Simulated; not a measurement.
# P2Ir2Nb7, PBE: a self-consistent calculation at fixed positions

Program: an electronic-structure code (development build), plane waves with its own PAW datasets. The cell is a crystal's, with a point defect. It was generated, and needn't be a real material.

## Input

Lengths are in Å, energies in eV and positions fractional. Keys for the starting density, mixing and convergence are left out.

```yaml
crystal:
  lattice:
    - [6.222387, -0.140017, 0.03145]
    - [-0.140017, 6.42254, 0.190739]
    - [0.025683, 0.155759, 5.130578]
  atoms:
    - { symbol: P, position: [0.512043, 0.495417, 0.268716] }
    - { symbol: P, position: [0.495379, 0.490704, 0.747867] }
    - { symbol: Ir, position: [0.999977, 0.017289, 0.232362] }
    - { symbol: Ir, position: [0.007298, 0.012686, 0.754541] }
    - { symbol: Nb, position: [0.139542, 0.694594, 0.978809] }
    - { symbol: Nb, position: [0.369359, 0.15897, 0.011922] }
    - { symbol: Nb, position: [0.866991, 0.341849, 0.996213] }
    - { symbol: Nb, position: [0.668155, 0.831953, 0.994171] }
    - { symbol: Nb, position: [0.174338, 0.336499, 0.496206] }
    - { symbol: Nb, position: [0.832864, 0.699923, 0.492614] }
    - { symbol: Nb, position: [0.649265, 0.146845, 0.498753] }
kpoints:
  mp_grid: { grid: [3, 3, 4], shift: [0.5, 0.5, 0.0] }
magnetization:
  spin_polarized: false
scf:
  occupations: { method: fermi_dirac }
  lower_state_search: "off"
hamiltonian:
  pseudopotentials: { kind: paw }
  xc: pbe
basis:
  ecutwfc: 420
```

## Result

- Free energy: -57249.5412 eV per cell, -5204.5037 eV per atom (its zero depends on the PAW datasets)
- Energy extrapolated to zero smearing: -57249.3721 eV per cell
- Valence electrons: 135
- k-points at the start of the run: 19
- Spin: not polarised

Electrons near each atom are the smooth valence density's integral over a sphere (radii in Å: P 1.39, Ir 1.40, Nb 1.40). The spheres may overlap, only waves up to 11 Å⁻¹ are summed, and the values aren't ionic charges.

| Atom | Electrons |
|---|---|
| P 1 | 4.84 |
| P 2 | 4.81 |
| Ir 3 | 16.53 |
| Ir 4 | 16.55 |
| Nb 5 | 11.36 |
| Nb 6 | 11.40 |
| Nb 7 | 11.37 |
| Nb 8 | 11.43 |
| Nb 9 | 11.39 |
| Nb 10 | 11.41 |
| Nb 11 | 11.24 |

Long-wave Fourier components of the smooth valence density, as its integral over the cell times exp(-iG·r), in electrons:

| h k l | d, Å | Re | Im |
|---|---|---|---|
| 0 1 0 | 6.409 | 21.1 | -9.45 |
| 1 0 0 | 6.218 | 27.4 | 9.31 |
| 0 0 1 | 5.123 | 11.5 | 0.49 |
| 1 -1 0 | 4.566 | 23.6 | -0.15 |
| 1 1 0 | 4.366 | 4.75 | 9.21 |
| 0 1 1 | 4.125 | 3.60 | 6.75 |
| 1 0 1 | 3.978 | 1.16 | -4.79 |
| 1 0 -1 | 3.931 | -0.96 | -6.64 |
| 0 1 -1 | 3.889 | 7.09 | 7.28 |
| 1 -1 -1 | 3.468 | -9.37 | -1.84 |
| 1 1 1 | 3.408 | 4.13 | -7.61 |
| 1 -1 1 | 3.352 | -8.89 | -4.26 |
| 1 1 -1 | 3.245 | 5.01 | -9.90 |
| 0 2 0 | 3.204 | -1.85 | -6.71 |

This state isn't known to be the ground state.
